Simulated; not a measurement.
# Rb4H4Pd4, r2SCAN: a self-consistent calculation at fixed positions

Program: an electronic-structure code (development build), plane waves with its own PAW datasets. The cell is a known structure type with other elements put in, at an estimated volume. It was generated, and needn't be a real material.

## Input

Lengths are in Å, energies in eV and positions fractional. Keys for the starting density, mixing and convergence are left out.

```yaml
crystal:
  lattice:
    - [6.332285, 0.0, 0.0]
    - [0.0, 4.228675, 0.0]
    - [-2.881999, 0.0, 7.766054]
  atoms:
    - { symbol: Rb, position: [0.764, 0.257, 0.059] }
    - { symbol: Rb, position: [0.736, 0.757, 0.441] }
    - { symbol: Rb, position: [0.236, 0.743, 0.941] }
    - { symbol: Rb, position: [0.264, 0.243, 0.559] }
    - { symbol: H, position: [0.306, 0.139, 0.237] }
    - { symbol: H, position: [0.194, 0.639, 0.263] }
    - { symbol: H, position: [0.694, 0.861, 0.763] }
    - { symbol: H, position: [0.806, 0.361, 0.737] }
    - { symbol: Pd, position: [0.445, 0.264, 0.211] }
    - { symbol: Pd, position: [0.055, 0.764, 0.289] }
    - { symbol: Pd, position: [0.555, 0.736, 0.789] }
    - { symbol: Pd, position: [0.945, 0.236, 0.711] }
kpoints:
  mp_grid: { grid: [3, 4, 3], shift: [0.5, 0.5, 0.0] }
magnetization:
  spin_polarized: false
scf:
  occupations: { method: fermi_dirac }
  lower_state_search: "off"
hamiltonian:
  pseudopotentials: { kind: paw }
  xc: r2scan
basis:
  ecutwfc: 500
```

## Result

- Free energy: -41099.6162 eV per cell, -3424.9680 eV per atom (its zero depends on the PAW datasets)
- Energy extrapolated to zero smearing: -41099.5900 eV per cell
- Valence electrons: 112
- k-points at the start of the run: 10
- Spin: not polarised

Electrons near each atom are the smooth valence density's integral over a sphere (radii in Å: Rb 1.40, H 0.66, Pd 1.40). The spheres may overlap, only waves up to 11 Å⁻¹ are summed, and the values aren't ionic charges.

| Atom | Electrons |
|---|---|
| Rb 1 | 7.61 |
| Rb 2 | 7.61 |
| Rb 3 | 7.61 |
| Rb 4 | 7.61 |
| H 5 | 1.54 |
| H 6 | 1.54 |
| H 7 | 1.54 |
| H 8 | 1.54 |
| Pd 9 | 17.88 |
| Pd 10 | 17.88 |
| Pd 11 | 17.88 |
| Pd 12 | 17.88 |

Long-wave Fourier components of the smooth valence density, as its integral over the cell times exp(-iG·r), in electrons:

| h k l | d, Å | Re | Im |
|---|---|---|---|
| 1 0 -1 | 5.787 | 2.17 | 0.00 |
| 1 0 1 | 4.081 | -24.8 | 0.00 |
| 0 0 2 | 3.883 | -35.9 | 0.00 |
| 0 1 1 | 3.714 | -1.68 | 0.00 |
| 0 1 -1 | 3.714 | -1.68 | 0.00 |
| 1 1 0 | 3.444 | 3.11 | 0.00 |
| 1 -1 0 | 3.444 | 3.11 | 0.00 |
| 1 1 -1 | 3.414 | -33.5 | 0.00 |
| 1 -1 -1 | 3.414 | 33.5 | 0.00 |
| 2 0 0 | 2.968 | 17.6 | 0.00 |
| 1 1 1 | 2.937 | 53.1 | 0.00 |
| 1 -1 1 | 2.937 | -53.1 | 0.00 |
| 2 0 -2 | 2.893 | -56.7 | 0.00 |
| 1 1 -2 | 2.881 | -2.51 | 0.00 |

This state isn't known to be the ground state.
